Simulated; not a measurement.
# Rb6Tm2, PBE +U: a self-consistent calculation at fixed positions

Program: an electronic-structure code (development build), plane waves with its own PAW datasets. The cell is a known structure type with other elements put in, at an estimated volume. It was generated, and needn't be a real material.

## Input

Lengths are in Å, energies in eV and positions fractional. Keys for the starting density, mixing and convergence are left out.

```yaml
crystal:
  lattice:
    - [4.19401108, 6.26887506, 0.0]
    - [4.19401108, -6.26887506, 0.0]
    - [0.0, 0.0, -5.66247614]
  atoms:
    - { symbol: Rb, position: [0.8249, 0.1751, 0.75] }
    - { symbol: Rb, position: [0.1751, 0.8249, 0.25] }
    - { symbol: Rb, position: [0.3079, 0.1179, 0.75] }
    - { symbol: Rb, position: [0.6921, 0.8821, 0.25] }
    - { symbol: Rb, position: [0.1179, 0.3079, 0.25] }
    - { symbol: Rb, position: [0.8821, 0.6921, 0.75] }
    - { symbol: Tm, position: [0.3679, 0.6321, 0.75] }
    - { symbol: Tm, position: [0.6321, 0.3679, 0.25] }
  symmetry: { detect: false, time_reversal: true }
kpoints:
  mp_grid: { grid: [3, 3, 3], shift: [0.0, 0.0, 0.0] }
magnetization:
  spin_polarized: true
scf:
  occupations: { method: fermi_dirac }
  lower_state_search: "off"
hamiltonian:
  pseudopotentials: { kind: paw }
  xc: pbe
  hubbard:
    projectors: all-electron-ortho-atomic
    sites: [{ species: Tm, l: f, u_eff: 2.18 }]
basis:
  ecutwfc: 420
```

## Result

- Free energy: -45419.6362 eV per cell, -5677.4545 eV per atom (its zero depends on the PAW datasets)
- Energy extrapolated to zero smearing: -45419.4731 eV per cell
- Valence electrons: 100
- k-points at the start of the run: 14
- Spin: collinear
- Total spin moment of the cell: about 2.4 μB

Electrons near each atom are the smooth valence density's integral over a sphere (radii in Å: Rb 1.40, Tm 1.40). The spheres may overlap, only waves up to 11 Å⁻¹ are summed, and the values aren't ionic charges. The spin moments are the program's own, from other spheres that don't overlap.

| Atom | Electrons | Spin moment, μB |
|---|---|---|
| Rb 1 | 7.54 | 0.01 |
| Rb 2 | 7.54 | 0.01 |
| Rb 3 | 7.53 | 0.01 |
| Rb 4 | 7.53 | 0.01 |
| Rb 5 | 7.53 | 0.01 |
| Rb 6 | 7.53 | 0.01 |
| Tm 7 | 20.88 | 1.07 |
| Tm 8 | 20.88 | 1.07 |

Long-wave Fourier components of the smooth valence density, as its integral over the cell times exp(-iG·r), in electrons:

| h k l | d, Å | Re | Im |
|---|---|---|---|
| 0 1 0 | 6.972 | -16.0 | 0.00 |
| 1 0 0 | 6.972 | -16.0 | 0.00 |
| 1 -1 0 | 6.269 | -1.61 | 0.00 |
| 0 1 1 | 4.395 | -20.2 | 0.00 |
| 0 1 -1 | 4.395 | 20.2 | 0.00 |
| 1 0 1 | 4.395 | 20.2 | 0.00 |
| 1 0 -1 | 4.395 | -20.2 | 0.00 |
| 1 -1 1 | 4.202 | -24.6 | 0.00 |
| 1 -1 -1 | 4.202 | 24.6 | 0.00 |
| 1 1 0 | 4.194 | 27.8 | 0.00 |
| 1 -2 0 | 3.741 | 16.6 | 0.00 |
| 2 -1 0 | 3.741 | 16.6 | 0.00 |
| 0 2 0 | 3.486 | -15.0 | 0.00 |
| 2 0 0 | 3.486 | -15.0 | 0.00 |

This state isn't known to be the ground state. An open f shell has many self-consistent states, and a run often ends in a higher one.
